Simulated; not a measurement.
# NiCl2, a composed functional: a self-consistent calculation at fixed positions

Program: an electronic-structure code (development build), plane waves with its own PAW datasets. The cell is a known structure type with other elements put in, at an estimated volume. It was generated, and needn't be a real material.

## Input

Lengths are in Å, energies in eV and positions fractional. Keys for the starting density, mixing and convergence are left out.

```yaml
crystal:
  lattice:
    - [3.52952, 0.0, 0.0]
    - [-1.76476, 3.056656, 0.0]
    - [-1.76476, 1.018882, 5.748092]
  atoms:
    - { symbol: Ni, position: [0.0, 0.0, 0.0], spin: 2.0 }
    - { symbol: Cl, position: [0.58913, 0.41087, 0.7674], spin: 0.0 }
    - { symbol: Cl, position: [0.41087, 0.58913, 0.2326], spin: 0.0 }
kpoints:
  mp_grid: { grid: [4, 4, 2], shift: [0, 0, 0] }
magnetization:
  spin_polarized: true
scf:
  occupations: { method: fermi_dirac }
hamiltonian:
  pseudopotentials: { kind: paw }
  xc: { preset: r2scan0, exx: 0.395 }
basis:
  ecutwfc: 500
```

## Result

The hybrid ran on the mesh above. Its free energy and density were then corrected to a 6×6×3 mesh, by adding the change that an r2SCAN run showed between the two meshes.

- Free energy: -8012.5766 eV per cell, -2670.8589 eV per atom (its zero depends on the PAW datasets)
- Valence electrons: 32
- k-points at the start of the run: 14
- Spin: collinear
- Total spin moment of the cell: about 2.0 μB

Electrons near each atom are the smooth valence density's integral over a sphere (radii in Å: Ni 1.38, Cl 1.28). The spheres may overlap, only waves up to 11 Å⁻¹ are summed, and the values aren't ionic charges. The spin moments are the program's own, from other spheres that don't overlap.

| Atom | Electrons | Spin moment, μB |
|---|---|---|
| Ni 1 | 17.10 | 1.79 |
| Cl 2 | 6.31 | 0.10 |
| Cl 3 | 6.31 | 0.10 |

Long-wave Fourier components of the smooth valence density, as its integral over the cell times exp(-iG·r), in electrons:

| h k l | d, Å | Re | Im |
|---|---|---|---|
| 0 0 1 | 5.748 | 17.5 | 0.00 |
| 0 1 0 | 3.010 | 7.44 | 0.00 |
| 1 0 0 | 3.010 | 7.44 | 0.00 |
| 1 -1 -1 | 3.010 | 7.44 | 0.00 |
| 0 1 1 | 2.881 | 16.0 | 0.00 |
| 1 0 -1 | 2.881 | 16.0 | 0.00 |
| 1 -1 0 | 2.881 | 16.0 | 0.00 |
| 0 0 2 | 2.874 | 6.77 | 0.00 |
| 0 1 -1 | 2.494 | 8.95 | 0.00 |
| 1 0 1 | 2.494 | 8.95 | 0.00 |
| 1 -1 -2 | 2.494 | 8.95 | 0.00 |
| 0 1 2 | 2.288 | 15.5 | 0.00 |
| 1 0 -2 | 2.288 | 15.5 | 0.00 |
| 1 -1 1 | 2.288 | 15.5 | 0.00 |

This state isn't known to be the ground state.
